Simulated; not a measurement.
# O8Zn4Sr4, a composed functional: a self-consistent calculation at fixed positions

Program: an electronic-structure code (development build), plane waves with its own PAW datasets. The cell is disordered. It was generated, and needn't be a real material. It carries a charge of +1 e.

## Input

Lengths are in Å, energies in eV and positions fractional. Keys for the starting density, mixing and convergence are left out.

```yaml
crystal:
  lattice:
    - [5.720989, 0.904005, -1.290302]
    - [-0.33092, 6.180417, 0.176723]
    - [0.948156, -1.105578, 6.556528]
  atoms:
    - { symbol: O, position: [0.834773, 0.777532, 0.782095] }
    - { symbol: O, position: [0.799982, 0.404889, 0.54952] }
    - { symbol: O, position: [0.700216, 0.688996, 0.968708] }
    - { symbol: O, position: [0.532925, 0.580762, 0.118104] }
    - { symbol: Zn, position: [0.717017, 0.18433, 0.291759] }
    - { symbol: Zn, position: [0.319458, 0.862277, 0.008877] }
    - { symbol: Zn, position: [0.112406, 0.898931, 0.67903] }
    - { symbol: Zn, position: [0.099392, 0.770334, 0.280375] }
    - { symbol: O, position: [0.947857, 0.605716, 0.476112] }
    - { symbol: O, position: [0.02537, 0.047959, 0.102092] }
    - { symbol: O, position: [0.458538, 0.588576, 0.826268] }
    - { symbol: O, position: [0.820657, 0.581062, 0.205971] }
    - { symbol: Sr, position: [0.688863, 0.178615, 0.857798] }
    - { symbol: Sr, position: [0.180742, 0.388884, 0.986648] }
    - { symbol: Sr, position: [0.316717, 0.360846, 0.494851] }
    - { symbol: Sr, position: [0.560763, 0.820248, 0.455152] }
kpoints:
  mp_grid: { grid: [3, 3, 3], shift: [0.5, 0.0, 0.5] }
magnetization:
  spin_polarized: false
scf:
  occupations: { method: fermi_dirac }
  lower_state_search: "off"
hamiltonian:
  pseudopotentials: { kind: paw }
  xc: { exchange: { rpbe: 0.68, slater: 0.32 }, correlation: lda }
total_charge: 1
basis:
  ecutwfc: 420
```

## Result

- Free energy: -32027.1161 eV per cell, -2001.6948 eV per atom (its zero depends on the PAW datasets)
- Energy extrapolated to zero smearing: -32027.0037 eV per cell
- Valence electrons: 135
- k-points at the start of the run: 14
- Spin: not polarised

Electrons near each atom are the smooth valence density's integral over a sphere (radii in Å: O 0.95, Zn 1.40, Sr 1.40). The spheres may overlap, only waves up to 11 Å⁻¹ are summed, and the values aren't ionic charges.

| Atom | Electrons |
|---|---|
| O 1 | 5.53 |
| O 2 | 5.48 |
| O 3 | 5.38 |
| O 4 | 5.56 |
| Zn 5 | 11.18 |
| Zn 6 | 11.34 |
| Zn 7 | 11.24 |
| Zn 8 | 11.45 |
| O 9 | 5.49 |
| O 10 | 5.55 |
| O 11 | 5.56 |
| O 12 | 5.49 |
| Sr 13 | 8.07 |
| Sr 14 | 8.09 |
| Sr 15 | 8.08 |
| Sr 16 | 8.13 |

Long-wave Fourier components of the smooth valence density, as the integral over the cell of the density times exp(-iG·r), in electrons:

| h k l | d, Å | Re | Im |
|---|---|---|---|
| 0 0 1 | 6.620 | 7.06 | -7.64 |
| 0 1 0 | 6.107 | -2.14 | 22.2 |
| 1 0 0 | 5.884 | 5.33 | 4.57 |
| 0 1 -1 | 4.827 | 5.36 | 1.30 |
| 1 0 -1 | 4.606 | -11.8 | -3.13 |
| 1 1 0 | 4.420 | 17.9 | -1.20 |
| 1 0 1 | 4.216 | -2.97 | -8.94 |
| 0 1 1 | 4.213 | 2.39 | 7.81 |
| 1 -1 0 | 4.076 | -3.37 | -12.9 |
| 1 1 -1 | 3.993 | 5.26 | -10.4 |
| 1 -1 1 | 3.516 | 5.73 | 21.8 |
| 1 -1 -1 | 3.427 | 8.76 | -3.27 |
| 1 1 1 | 3.424 | 8.48 | -13.7 |
| 0 0 2 | 3.310 | 3.85 | 3.10 |

This state isn't known to be the ground state.
